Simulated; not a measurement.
# RbZrS2, r2SCAN: a self-consistent calculation at fixed positions

Program: an electronic-structure code (development build), plane waves with its own PAW datasets. The cell is a known structure type with other elements put in, then strained and with its atoms displaced. It was generated, and needn't be a real material.

## Input

Lengths are in Å, energies in eV and positions fractional. Keys for the starting density, mixing and convergence are left out.

```yaml
crystal:
  lattice:
    - [1.895311, 3.299241, 0.053358]
    - [-1.929272, 3.318849, 0.024533]
    - [0.068158, -2.117352, 7.669337]
  atoms:
    - { symbol: Rb, position: [0.994875, 0.040447, 0.993212] }
    - { symbol: Zr, position: [0.489319, 0.48056, 0.500306] }
    - { symbol: S, position: [0.179403, 0.279673, 0.685131] }
    - { symbol: S, position: [0.760778, 0.783827, 0.312343] }
kpoints:
  mp_grid: { grid: [6, 6, 3], shift: [0.5, 0.0, 0.5] }
magnetization:
  spin_polarized: false
scf:
  occupations: { method: fermi_dirac, width: 0.0104 }
  lower_state_search: "off"
hamiltonian:
  pseudopotentials: { kind: paw }
  xc: r2scan
basis:
  ecutwfc: 500
```

## Result

- Free energy: -9291.3708 eV per cell, -2322.8427 eV per atom (its zero depends on the PAW datasets)
- Energy extrapolated to zero smearing: -9291.3705 eV per cell
- Valence electrons: 33
- k-points at the start of the run: 54
- Spin: not polarised

Electrons near each atom are the smooth valence density's integral over a sphere (radii in Å: Rb 1.40, Zr 1.40, S 1.32). The spheres may overlap, only waves up to 11 Å⁻¹ are summed, and the values aren't ionic charges.

| Atom | Electrons |
|---|---|
| Rb 1 | 7.50 |
| Zr 2 | 9.96 |
| S 3 | 5.50 |
| S 4 | 5.46 |

Long-wave Fourier components of the smooth valence density, as its integral over the cell times exp(-iG·r), in electrons:

| h k l | d, Å | Re | Im |
|---|---|---|---|
| 0 0 1 | 7.693 | -6.97 | 0.31 |
| 0 0 2 | 3.846 | 7.44 | 0.34 |
| 0 1 0 | 3.291 | -1.83 | -2.00 |
| 1 0 0 | 3.274 | -0.24 | 0.01 |
| 1 1 -1 | 3.264 | -1.03 | -2.46 |
| 1 1 0 | 3.200 | 4.82 | 0.28 |
| 0 1 -1 | 3.197 | 5.16 | 0.63 |
| 1 0 -1 | 3.149 | 4.94 | -0.66 |
| 1 0 1 | 2.893 | 13.5 | 1.43 |
| 0 1 1 | 2.880 | 13.9 | -1.02 |
| 1 1 -2 | 2.841 | 13.3 | -0.22 |
| 1 1 1 | 2.719 | 1.20 | -1.66 |
| 0 1 -2 | 2.700 | 1.26 | -2.54 |
| 1 0 -2 | 2.651 | 0.58 | -0.15 |

This state isn't known to be the ground state.
